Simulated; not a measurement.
# InEr, PBE: a self-consistent calculation at fixed positions

Program: an electronic-structure code (development build), plane waves with its own PAW datasets. The cell is a known structure type with other elements put in, then strained and with its atoms displaced. It was generated, and needn't be a real material.

## Input

Lengths are in Å, energies in eV and positions fractional. Keys for the starting density, mixing and convergence are left out.

```yaml
crystal:
  lattice:
    - [0.092641, 2.90741, 2.950844]
    - [3.017919, 0.101873, 2.941612]
    - [2.978469, 2.858729, 0.141323]
  atoms:
    - { symbol: In, position: [0.933369, 0.968131, 0.084992] }
    - { symbol: Er, position: [0.47338, 0.444663, 0.54286] }
kpoints:
  mp_grid: { grid: [5, 6, 6], shift: [0.5, 0.0, 0.0] }
magnetization:
  spin_polarized: false
scf:
  occupations: { method: fermi_dirac }
  lower_state_search: "off"
hamiltonian:
  pseudopotentials: { kind: paw }
  xc: pbe
basis:
  ecutwfc: 420
```

## Result

- Free energy: -17683.3528 eV per cell, -8841.6764 eV per atom (its zero depends on the PAW datasets)
- Energy extrapolated to zero smearing: -17683.0829 eV per cell
- Valence electrons: 35
- k-points at the start of the run: 92
- Spin: not polarised

Electrons near each atom are the smooth valence density's integral over a sphere (radii in Å: In 1.40, Er 1.40). The spheres may overlap, only waves up to 11 Å⁻¹ are summed, and the values aren't ionic charges.

| Atom | Electrons |
|---|---|
| In 1 | 11.75 |
| Er 2 | 20.17 |

Long-wave Fourier components of the smooth valence density, as its integral over the cell times exp(-iG·r), in electrons:

| h k l | d, Å | Re | Im |
|---|---|---|---|
| 1 1 1 | 3.461 | -6.90 | -3.14 |
| 1 0 0 | 3.320 | -7.74 | 0.78 |
| 0 1 0 | 3.299 | -6.46 | -3.63 |
| 0 0 1 | 3.241 | -7.76 | -0.07 |
| 0 1 1 | 2.949 | 21.3 | -1.33 |
| 1 1 0 | 2.870 | 18.1 | 11.1 |
| 1 0 1 | 2.829 | 20.9 | -2.24 |
| 1 2 1 | 2.104 | 13.9 | 7.52 |
| 2 1 1 | 2.070 | 14.1 | 6.66 |
| 1 1 2 | 2.059 | 15.1 | -2.36 |
| 1 -1 0 | 2.025 | 15.0 | -0.85 |
| 1 0 -1 | 2.013 | 12.2 | 8.25 |
| 0 1 -1 | 1.964 | 11.6 | 8.91 |
| 1 2 2 | 1.807 | -4.74 | -3.86 |

This state isn't known to be the ground state.
